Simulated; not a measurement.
# Ga2O2Cl2, r2SCAN with spin-orbit coupling: a self-consistent calculation at fixed positions

Program: an electronic-structure code (development build), plane waves with its own PAW datasets. The cell is a known structure type with other elements put in, then strained and with its atoms displaced. It was generated, and needn't be a real material.

## Input

Lengths are in Å, energies in eV and positions fractional. Keys for the starting density, mixing and convergence are left out.

```yaml
crystal:
  lattice:
    - [3.835708, -0.020078, -0.009676]
    - [-0.020078, 3.859818, 0.002774]
    - [-0.016381, 0.004696, 6.487897]
  atoms:
    - { symbol: Ga, position: [0.958444, 0.51708, 0.184446] }
    - { symbol: Ga, position: [0.442369, 0.045736, 0.833112] }
    - { symbol: O, position: [0.993349, 0.984946, 0.012174] }
    - { symbol: O, position: [0.492775, 0.460872, 0.004991] }
    - { symbol: Cl, position: [0.962124, 0.515348, 0.658353] }
    - { symbol: Cl, position: [0.47963, 0.991976, 0.384368] }
kpoints:
  mp_grid: { grid: [5, 5, 3], shift: [0.5, 0.0, 0.0] }
magnetization:
  noncollinear: true
  spin_orbit: true
scf:
  occupations: { method: fermi_dirac }
hamiltonian:
  pseudopotentials: { kind: paw_fr }
  xc: r2scan
basis:
  ecutwfc: 500
```

## Result

- Free energy: -10878.8425 eV per cell, -1813.1404 eV per atom (its zero depends on the PAW datasets)
- Energy extrapolated to zero smearing: -10878.8348 eV per cell
- Valence electrons: 52
- k-points at the start of the run: 38
- Spin: spinor wavefunctions, with every site's spin moment under 0.01 μB

Electrons near each atom are the smooth valence density's integral over a sphere (radii in Å: Ga 1.40, O 0.95, Cl 1.28). The spheres may overlap, only waves up to 11 Å⁻¹ are summed, and the values aren't ionic charges.

| Atom | Electrons |
|---|---|
| Ga 1 | 11.47 |
| Ga 2 | 11.65 |
| O 3 | 5.56 |
| O 4 | 5.59 |
| Cl 5 | 6.16 |
| Cl 6 | 6.15 |

Long-wave Fourier components of the smooth valence density, as the integral over the cell of the density times exp(-iG·r), in electrons:

| h k l | d, Å | Re | Im |
|---|---|---|---|
| 0 0 1 | 6.488 | 14.0 | -0.13 |
| 0 1 0 | 3.860 | -0.22 | -1.85 |
| 1 0 0 | 3.836 | 0.22 | -0.49 |
| 0 1 1 | 3.319 | 3.06 | 8.02 |
| 0 1 -1 | 3.315 | -2.98 | -12.0 |
| 1 0 -1 | 3.309 | -3.87 | 9.29 |
| 1 0 1 | 3.294 | 4.02 | -11.0 |
| 0 0 2 | 3.244 | -2.58 | 0.48 |
| 1 -1 0 | 2.735 | -12.2 | -10.5 |
| 1 1 0 | 2.707 | -14.4 | -1.08 |
| 1 -1 -1 | 2.524 | 2.65 | -4.61 |
| 1 -1 1 | 2.516 | 6.82 | -3.47 |
| 1 1 -1 | 2.500 | 4.12 | 1.93 |
| 1 1 1 | 2.496 | 3.04 | 0.85 |

This state isn't known to be the ground state.
